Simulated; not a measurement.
# Al4Sr, PBE: a self-consistent calculation at fixed positions

Program: an electronic-structure code (development build), plane waves with its own PAW datasets. The cell is strained, with displaced atoms. It was generated, and needn't be a real material.

## Input

Lengths are in Å, energies in eV and positions fractional. Keys for the starting density, mixing and convergence are left out.

```yaml
crystal:
  lattice:
    - [-0.059723, 4.646668, 0.054488]
    - [4.550578, -0.059723, -0.008698]
    - [2.256284, 2.225461, -5.730629]
  atoms:
    - { symbol: Al, position: [0.759365, 0.26006, 0.474364] }
    - { symbol: Al, position: [0.281125, 0.725511, 0.536492] }
    - { symbol: Al, position: [0.436347, 0.378574, 0.197972] }
    - { symbol: Al, position: [0.528955, 0.537406, 0.859056] }
    - { symbol: Sr, position: [0.051307, 0.044111, 0.940109] }
kpoints:
  mp_grid: { grid: [4, 4, 3], shift: [0.5, 0.0, 0.0] }
magnetization:
  spin_polarized: false
scf:
  occupations: { method: fermi_dirac }
  lower_state_search: "off"
hamiltonian:
  pseudopotentials: { kind: paw }
  xc: pbe
basis:
  ecutwfc: 420
```

## Result

- Free energy: -5692.1429 eV per cell, -1138.4286 eV per atom (its zero depends on the PAW datasets)
- Energy extrapolated to zero smearing: -5692.1059 eV per cell
- Valence electrons: 22
- k-points at the start of the run: 24
- Spin: not polarised

Electrons near each atom are the smooth valence density's integral over a sphere (radii in Å: Al 1.40, Sr 1.40). The spheres may overlap, only waves up to 11 Å⁻¹ are summed, and the values aren't ionic charges.

| Atom | Electrons |
|---|---|
| Al 1 | 1.81 |
| Al 2 | 1.86 |
| Al 3 | 2.30 |
| Al 4 | 2.35 |
| Sr 5 | 8.08 |

Long-wave Fourier components of the smooth valence density, as its integral over the cell times exp(-iG·r), in electrons:

| h k l | d, Å | Re | Im |
|---|---|---|---|
| 0 0 1 | 5.752 | 5.32 | 2.66 |
| 1 0 0 | 4.342 | 3.25 | -2.36 |
| 1 0 1 | 4.272 | 5.15 | 0.37 |
| 0 1 1 | 4.236 | 3.83 | 0.42 |
| 0 1 0 | 4.226 | 3.53 | -2.40 |
| 1 -1 0 | 3.293 | 5.14 | -0.21 |
| 1 1 1 | 3.209 | 4.79 | -0.68 |
| 1 0 -1 | 2.992 | 3.10 | -3.03 |
| 0 1 2 | 2.937 | 4.24 | 2.07 |
| 0 1 -1 | 2.927 | 3.73 | -2.72 |
| 1 0 2 | 2.924 | 3.86 | 1.92 |
| 1 -1 -1 | 2.882 | 5.34 | -1.86 |
| 0 0 2 | 2.876 | 3.55 | 3.06 |
| 1 -1 1 | 2.835 | 4.87 | 1.16 |

This state isn't known to be the ground state.
